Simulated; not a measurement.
# Co4Pr4Al2, PBE +U: a self-consistent calculation at fixed positions

Program: an electronic-structure code (development build), plane waves with its own PAW datasets. The cell matches entry 8104102 of the Crystallography Open Database, at 0.972 times its volume per atom.

## Input

Lengths are in Å, energies in eV and positions fractional. Keys for the starting density, mixing and convergence are left out.

```yaml
crystal:
  lattice:
    - [4.75232718, 2.77809309, 0.0]
    - [4.75232718, -2.77809309, 0.0]
    - [1.8448341, 0.0, -7.46022748]
  atoms:
    - { symbol: Co, position: [0.28106, 0.99858, 0.99405], spin: 3.0 }
    - { symbol: Co, position: [0.00142, 0.71894, 0.50595], spin: 3.0 }
    - { symbol: Co, position: [0.71894, 0.00142, 0.00595], spin: 3.0 }
    - { symbol: Co, position: [0.99858, 0.28106, 0.49405], spin: 3.0 }
    - { symbol: Pr, position: [0.50019, 0.20831, 0.64571], spin: 2.0 }
    - { symbol: Pr, position: [0.79169, 0.49981, 0.85429], spin: 2.0 }
    - { symbol: Pr, position: [0.49981, 0.79169, 0.35429], spin: 2.0 }
    - { symbol: Pr, position: [0.20831, 0.50019, 0.14571], spin: 2.0 }
    - { symbol: Al, position: [0.1252, 0.8748, 0.75] }
    - { symbol: Al, position: [0.8748, 0.1252, 0.25] }
kpoints:
  mp_grid: { grid: [4, 4, 3], shift: [0.5, 0.5, 0.5] }
magnetization:
  spin_polarized: true
scf:
  occupations: { method: fermi_dirac }
hamiltonian:
  pseudopotentials: { kind: paw }
  xc: pbe
  hubbard:
    projectors: all-electron-ortho-atomic
    sites:
      - { species: Co, l: d, u: 3.47, j: 0.72 }
      - { species: Pr, l: f, u: 5.86, j: 0.71 }
basis:
  ecutwfc: 420
```

## Result

- Free energy: -49311.3214 eV per cell, -4931.1321 eV per atom (its zero depends on the PAW datasets)
- Energy extrapolated to zero smearing: -49311.1882 eV per cell
- Valence electrons: 126
- k-points at the start of the run: 24 (the crystal's symmetry wasn't imposed)
- Spin: collinear
- Total spin moment of the cell: about -4.2 μB

Electrons near each atom are the smooth valence density's integral over a sphere (radii in Å: Co 1.39, Pr 1.40, Al 1.40). The spheres may overlap, only waves up to 11 Å⁻¹ are summed, and the values aren't ionic charges. The spin moments are the program's own, from other spheres that don't overlap.

| Atom | Electrons | Spin moment, μB |
|---|---|---|
| Co 1 | 16.66 | 1.50 |
| Co 2 | 16.65 | 1.56 |
| Co 3 | 16.65 | 1.56 |
| Co 4 | 16.66 | 1.50 |
| Pr 5 | 10.51 | -2.18 |
| Pr 6 | 10.51 | -2.17 |
| Pr 7 | 10.51 | -2.17 |
| Pr 8 | 10.51 | -2.18 |
| Al 9 | 2.28 | -0.02 |
| Al 10 | 2.28 | -0.02 |

Long-wave Fourier components of the smooth valence density, as its integral over the cell times exp(-iG·r), in electrons:

| h k l | d, Å | Re | Im |
|---|---|---|---|
| 0 1 0 | 4.760 | 13.1 | -0.02 |
| 1 0 0 | 4.760 | 13.1 | -0.02 |
| 1 1 0 | 4.613 | -16.9 | -0.02 |
| 0 1 1 | 4.259 | 31.6 | 0.00 |
| 1 0 1 | 4.259 | -31.6 | 0.00 |
| 0 1 -1 | 3.805 | 13.2 | -0.01 |
| 1 0 -1 | 3.805 | -13.2 | 0.01 |
| 0 0 2 | 3.730 | 45.7 | 0.01 |
| 1 1 2 | 3.316 | 18.1 | -0.04 |
| 0 1 2 | 3.130 | 12.9 | -0.01 |
| 1 0 2 | 3.130 | 12.9 | -0.01 |
| 1 -1 0 | 2.778 | -15.0 | 0.00 |
| 0 1 -2 | 2.774 | 28.3 | -0.03 |
| 1 0 -2 | 2.774 | 28.3 | -0.03 |

This state isn't known to be the ground state. An open f shell has many self-consistent states, and a run often ends in a higher one.
